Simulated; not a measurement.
# ZnFeGeSLu, PBE +U: a self-consistent calculation at fixed positions

Program: an electronic-structure code (development build), plane waves with its own PAW datasets. The cell is a stack of two films. It was generated, and needn't be a real material.

## Input

Lengths are in Å, energies in eV and positions fractional. Keys for the starting density, mixing and convergence are left out.

```yaml
crystal:
  lattice:
    - [3.779416, -0.055023, 0.113236]
    - [1.842057, 3.180037, 0.025387]
    - [0.208189, -0.066301, 6.897529]
  atoms:
    - { symbol: Zn, position: [0.775432, 0.297247, 0.10942] }
    - { symbol: Fe, position: [0.455043, 0.97977, 0.312594] }
    - { symbol: Ge, position: [0.101044, 0.638384, 0.206823] }
    - { symbol: S, position: [0.475367, 0.567523, 0.832546] }
    - { symbol: Lu, position: [0.82871, 0.911506, 0.617338] }
kpoints:
  mp_grid: { grid: [6, 6, 3], shift: [0.5, 0.0, 0.5] }
magnetization:
  spin_polarized: true
scf:
  occupations: { method: fermi_dirac, width: 0.0814 }
hamiltonian:
  pseudopotentials: { kind: paw }
  xc: pbe
  hubbard:
    projectors: all-electron-ortho-atomic
    sites: [{ species: Fe, l: d, u_eff: 4.12 }]
basis:
  ecutwfc: 420
```

## Result

- Free energy: -27726.3496 eV per cell, -5545.2699 eV per atom (its zero depends on the PAW datasets)
- Energy extrapolated to zero smearing: -27726.3327 eV per cell
- Valence electrons: 73
- k-points at the start of the run: 54
- Spin: collinear
- Total spin moment of the cell: about 2.4 μB

Electrons near each atom are the smooth valence density's integral over a sphere (radii in Å: Zn 1.40, Fe 1.40, Ge 1.40, S 1.32, Lu 1.40). The spheres may overlap, only waves up to 11 Å⁻¹ are summed, and the values aren't ionic charges. The spin moments are the program's own, from other spheres that don't overlap.

| Atom | Electrons | Spin moment, μB |
|---|---|---|
| Zn 1 | 12.08 | 0.00 |
| Fe 2 | 16.09 | 2.38 |
| Ge 3 | 13.86 | -0.03 |
| S 4 | 5.56 | 0.00 |
| Lu 5 | 23.01 | -0.05 |

Eigenvalues of the Hubbard occupation matrices (spin up; spin down):

- Fe 2 3d: 0.93 0.93 0.95 0.95 0.96; 0.12 0.13 0.17 0.84 0.86

Long-wave Fourier components of the smooth valence density, as its integral over the cell times exp(-iG·r), in electrons:

| h k l | d, Å | Re | Im |
|---|---|---|---|
| 0 0 1 | 6.887 | -8.12 | -13.3 |
| 0 0 2 | 3.444 | -15.8 | -21.1 |
| 1 0 0 | 3.293 | 3.57 | 14.8 |
| 1 1 0 | 3.212 | -2.08 | 18.5 |
| 0 1 0 | 3.206 | 15.2 | 11.5 |
| 1 0 1 | 3.045 | -13.1 | -0.41 |
| 1 1 1 | 2.959 | 3.55 | -4.49 |
| 0 1 -1 | 2.927 | -16.0 | -15.6 |
| 1 0 -1 | 2.903 | 12.8 | -10.1 |
| 0 1 1 | 2.887 | -23.0 | -6.00 |
| 1 1 -1 | 2.866 | 19.3 | -18.0 |
| 1 0 2 | 2.457 | 22.7 | -11.0 |
| 1 1 2 | 2.399 | 26.1 | -13.8 |
| 0 1 -2 | 2.368 | -3.39 | -5.32 |

This state isn't known to be the ground state.
